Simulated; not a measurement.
# Er2Cl5Br, r2SCAN: a self-consistent calculation at fixed positions

Program: an electronic-structure code (development build), plane waves with its own PAW datasets. The cell is a crystal's, with a point defect. It was generated, and needn't be a real material.

## Input

Lengths are in Å, energies in eV and positions fractional. Keys for the starting density, mixing and convergence are left out.

```yaml
crystal:
  lattice:
    - [3.447231, 5.929698, -0.048505]
    - [3.432166, -5.920972, 0.025565]
    - [2.293902, 0.040122, -5.945206]
  atoms:
    - { symbol: Er, position: [0.171317, 0.836581, 0.99112] }
    - { symbol: Er, position: [0.843488, 0.171624, 0.989576] }
    - { symbol: Cl, position: [0.199919, 0.211087, 0.755744] }
    - { symbol: Cl, position: [0.761101, 0.787495, 0.262678] }
    - { symbol: Cl, position: [0.41346, 0.063875, 0.264656] }
    - { symbol: Br, position: [0.943877, 0.582747, 0.753811] }
    - { symbol: Cl, position: [0.575672, 0.946075, 0.75147] }
    - { symbol: Cl, position: [0.068432, 0.421614, 0.253855] }
kpoints:
  mp_grid: { grid: [3, 3, 3], shift: [0.0, 0.5, 0.0] }
magnetization:
  spin_polarized: false
scf:
  occupations: { method: fermi_dirac }
  lower_state_search: standard
hamiltonian:
  pseudopotentials: { kind: paw }
  xc: r2scan
basis:
  ecutwfc: 500
```

## Result

- Free energy: -32421.4867 eV per cell, -4052.6858 eV per atom (its zero depends on the PAW datasets)
- Energy extrapolated to zero smearing: -32421.0978 eV per cell
- Valence electrons: 86
- k-points at the start of the run: 14
- Spin: not polarised

Electrons near each atom are the smooth valence density's integral over a sphere (radii in Å: Er 1.40, Cl 1.28, Br 1.40). The spheres may overlap, only waves up to 11 Å⁻¹ are summed, and the values aren't ionic charges.

| Atom | Electrons |
|---|---|
| Er 1 | 19.85 |
| Er 2 | 19.91 |
| Cl 3 | 6.29 |
| Cl 4 | 6.21 |
| Cl 5 | 6.19 |
| Br 6 | 6.20 |
| Cl 7 | 6.26 |
| Cl 8 | 6.21 |

Long-wave Fourier components of the smooth valence density, as its integral over the cell times exp(-iG·r), in electrons:

| h k l | d, Å | Re | Im |
|---|---|---|---|
| 0 0 1 | 5.937 | 37.3 | 1.94 |
| 1 -1 0 | 5.925 | -21.6 | 1.74 |
| 0 1 0 | 5.643 | 22.3 | -0.84 |
| 1 0 0 | 5.633 | 21.8 | -1.50 |
| 1 0 1 | 4.972 | 20.2 | 0.95 |
| 0 1 1 | 4.936 | 19.1 | 0.96 |
| 1 -1 1 | 4.220 | -16.6 | -0.86 |
| 1 -1 -1 | 4.168 | -16.7 | 1.87 |
| 0 1 -1 | 3.569 | 13.8 | -2.27 |
| 1 0 -1 | 3.551 | 15.6 | -2.47 |
| 1 1 1 | 3.380 | 32.8 | 0.60 |
| 1 -2 0 | 3.366 | -29.7 | -0.72 |
| 2 -1 0 | 3.360 | -30.1 | 3.23 |
| 2 -1 1 | 3.214 | -8.36 | 1.52 |

This state isn't known to be the ground state.
